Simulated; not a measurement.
# Pb2Ag2Br2O2, revPBE0: a self-consistent calculation at fixed positions

Program: an electronic-structure code (development build), plane waves with its own PAW datasets. The cell is strained, with displaced atoms. It was generated, and needn't be a real material.

## Input

Lengths are in Å, energies in eV and positions fractional. Keys for the starting density, mixing and convergence are left out.

```yaml
crystal:
  lattice:
    - [4.082951, -0.032199, 0.00498]
    - [-0.032199, 4.003689, 0.01182]
    - [0.013848, 0.032869, 11.159743]
  atoms:
    - { symbol: Pb, position: [0.266953, 0.262618, 0.884649] }
    - { symbol: Pb, position: [0.76821, 0.75113, 0.097967] }
    - { symbol: Ag, position: [0.218723, 0.268174, 0.340868] }
    - { symbol: Ag, position: [0.760902, 0.729355, 0.66612] }
    - { symbol: Br, position: [0.291847, 0.279113, 0.58263] }
    - { symbol: Br, position: [0.726829, 0.725021, 0.411888] }
    - { symbol: O, position: [0.762901, 0.340942, 0.011835] }
    - { symbol: O, position: [0.248232, 0.715491, 0.996419] }
kpoints:
  mp_grid: { grid: [3, 3, 1], shift: [0, 0, 0] }
magnetization:
  spin_polarized: false
scf:
  occupations: { method: fermi_dirac }
hamiltonian:
  pseudopotentials: { kind: paw }
  xc: revpbe0
basis:
  ecutwfc: 420
```

## Result

The hybrid ran on the mesh above. Its free energy and density were then corrected to a 5×5×2 mesh, by adding the change that a revPBE run showed between the two meshes.

- Free energy: -45736.2348 eV per cell, -5717.0293 eV per atom (its zero depends on the PAW datasets)
- Valence electrons: 92
- k-points at the start of the run: 5
- Spin: not polarised

Electrons near each atom are the smooth valence density's integral over a sphere (radii in Å: Pb 1.40, Ag 1.40, Br 1.40, O 0.95). The spheres may overlap, only waves up to 11 Å⁻¹ are summed, and the values aren't ionic charges.

| Atom | Electrons |
|---|---|
| Pb 1 | 11.87 |
| Pb 2 | 12.24 |
| Ag 3 | 17.83 |
| Ag 4 | 17.81 |
| Br 5 | 6.12 |
| Br 6 | 6.12 |
| O 7 | 5.76 |
| O 8 | 5.67 |

Long-wave Fourier components of the smooth valence density, as its integral over the cell times exp(-iG·r), in electrons:

| h k l | d, Å | Re | Im |
|---|---|---|---|
| 0 0 1 | 11.160 | 2.02 | 0.98 |
| 0 0 2 | 5.580 | 6.45 | 0.76 |
| 1 0 0 | 4.083 | 2.74 | 0.38 |
| 0 1 0 | 4.003 | -9.59 | 0.76 |
| 1 0 1 | 3.837 | -8.49 | -2.06 |
| 1 0 -1 | 3.831 | 8.42 | 4.06 |
| 0 1 1 | 3.775 | -10.7 | 1.28 |
| 0 1 -1 | 3.761 | 8.18 | 2.62 |
| 0 0 3 | 3.720 | 31.4 | -3.95 |
| 1 0 2 | 3.299 | 33.1 | 0.48 |
| 1 0 -2 | 3.291 | -36.2 | 0.23 |
| 0 1 2 | 3.262 | 30.0 | 0.91 |
| 0 1 -2 | 3.244 | -35.4 | 1.45 |
| 1 -1 0 | 2.881 | 35.1 | -1.01 |

This state isn't known to be the ground state.
